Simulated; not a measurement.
# Pb2Y2F2, PBE: a self-consistent calculation at fixed positions

Program: an electronic-structure code (development build), plane waves with its own PAW datasets. The cell is a known structure type with other elements put in, then strained and with its atoms displaced. It was generated, and needn't be a real material.

## Input

Lengths are in Å, energies in eV and positions fractional. Keys for the starting density, mixing and convergence are left out.

```yaml
crystal:
  lattice:
    - [4.378869, 0.025152, -0.003346]
    - [-2.167652, 3.790779, 0.013772]
    - [-0.006009, 0.025091, 7.884708]
  atoms:
    - { symbol: Pb, position: [0.313405, 0.647303, 0.255591] }
    - { symbol: Pb, position: [0.676322, 0.319763, 0.741482] }
    - { symbol: "Y", position: [0.021845, 0.025005, 0.986124] }
    - { symbol: "Y", position: [0.033394, 0.016624, 0.507319] }
    - { symbol: F, position: [0.322563, 0.63544, 0.755498] }
    - { symbol: F, position: [0.64423, 0.338354, 0.251906] }
kpoints:
  mp_grid: { grid: [5, 5, 3], shift: [0.0, 0.0, 0.0] }
magnetization:
  spin_polarized: false
scf:
  occupations: { method: fermi_dirac }
  lower_state_search: "off"
hamiltonian:
  pseudopotentials: { kind: paw }
  xc: pbe
basis:
  ecutwfc: 420
```

## Result

- Free energy: -33126.8190 eV per cell, -5521.1365 eV per atom (its zero depends on the PAW datasets)
- Energy extrapolated to zero smearing: -33126.7400 eV per cell
- Valence electrons: 64
- k-points at the start of the run: 38
- Spin: not polarised

Electrons near each atom are the smooth valence density's integral over a sphere (radii in Å: Pb 1.40, Y 1.40, F 0.96). The spheres may overlap, only waves up to 11 Å⁻¹ are summed, and the values aren't ionic charges.

| Atom | Electrons |
|---|---|
| Pb 1 | 12.12 |
| Pb 2 | 12.20 |
| Y 3 | 8.79 |
| Y 4 | 8.84 |
| F 5 | 6.63 |
| F 6 | 6.63 |

Long-wave Fourier components of the smooth valence density, as its integral over the cell times exp(-iG·r), in electrons:

| h k l | d, Å | Re | Im |
|---|---|---|---|
| 0 0 1 | 7.885 | -1.00 | 1.27 |
| 0 0 2 | 3.942 | -17.6 | 0.77 |
| 1 0 0 | 3.814 | -1.14 | -3.17 |
| 0 1 0 | 3.803 | -3.59 | -3.35 |
| 1 -1 0 | 3.776 | -1.76 | 0.09 |
| 1 0 1 | 3.436 | -5.33 | 1.38 |
| 0 1 1 | 3.434 | 5.54 | 1.63 |
| 1 0 -1 | 3.431 | 5.95 | -1.23 |
| 0 1 -1 | 3.417 | -5.08 | -1.49 |
| 1 -1 -1 | 3.412 | -2.89 | 1.49 |
| 1 -1 1 | 3.400 | 3.61 | 0.69 |
| 0 1 2 | 2.746 | 21.0 | 0.12 |
| 1 0 2 | 2.744 | 21.4 | -0.58 |
| 1 0 -2 | 2.739 | 18.7 | -1.16 |

This state isn't known to be the ground state.
